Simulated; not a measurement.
# PbCl2, PBE: a self-consistent calculation at fixed positions

Program: an electronic-structure code (development build), plane waves with its own PAW datasets. The cell is a known structure type with other elements put in, then strained and with its atoms displaced. It was generated, and needn't be a real material.

## Input

Lengths are in Å, energies in eV and positions fractional. Keys for the starting density, mixing and convergence are left out.

```yaml
crystal:
  lattice:
    - [4.150681, -0.003353, 0.009044]
    - [-2.078244, 3.540544, 0.027713]
    - [0.013359, 0.054981, 6.073156]
  atoms:
    - { symbol: Pb, position: [0.993571, 0.991229, 0.994919] }
    - { symbol: Cl, position: [0.322621, 0.670199, 0.207504] }
    - { symbol: Cl, position: [0.670658, 0.343261, 0.799998] }
kpoints:
  mp_grid: { grid: [5, 5, 3], shift: [0.5, 0.5, 0.5] }
magnetization:
  spin_polarized: false
scf:
  occupations: { method: fermi_dirac }
  lower_state_search: "off"
hamiltonian:
  pseudopotentials: { kind: paw }
  xc: pbe
basis:
  ecutwfc: 420
```

## Result

- Free energy: -14067.8419 eV per cell, -4689.2806 eV per atom (its zero depends on the PAW datasets)
- Energy extrapolated to zero smearing: -14067.8419 eV per cell
- Valence electrons: 28
- k-points at the start of the run: 38
- Spin: not polarised

Electrons near each atom are the smooth valence density's integral over a sphere (radii in Å: Pb 1.40, Cl 1.28). The spheres may overlap, only waves up to 11 Å⁻¹ are summed, and the values aren't ionic charges.

| Atom | Electrons |
|---|---|
| Pb 1 | 12.01 |
| Cl 2 | 6.28 |
| Cl 3 | 6.31 |

Long-wave Fourier components of the smooth valence density, as its integral over the cell times exp(-iG·r), in electrons:

| h k l | d, Å | Re | Im |
|---|---|---|---|
| 0 0 1 | 6.072 | 14.9 | 0.27 |
| 1 -1 0 | 3.583 | 4.14 | -0.41 |
| 1 0 0 | 3.578 | 4.67 | 0.26 |
| 0 1 0 | 3.538 | 4.14 | 0.65 |
| 1 0 1 | 3.100 | 0.43 | 0.57 |
| 1 -1 -1 | 3.093 | 0.59 | -0.98 |
| 0 1 1 | 3.082 | 12.6 | 0.32 |
| 1 -1 1 | 3.079 | 12.6 | 0.35 |
| 1 0 -1 | 3.065 | 12.9 | 0.29 |
| 0 0 2 | 3.036 | 1.72 | 0.77 |
| 0 1 -1 | 3.033 | 0.61 | 0.30 |
| 1 0 2 | 2.330 | 4.95 | 0.59 |
| 0 1 2 | 2.325 | 9.48 | 0.30 |
| 1 -1 -2 | 2.322 | 5.25 | -0.45 |

This state isn't known to be the ground state.
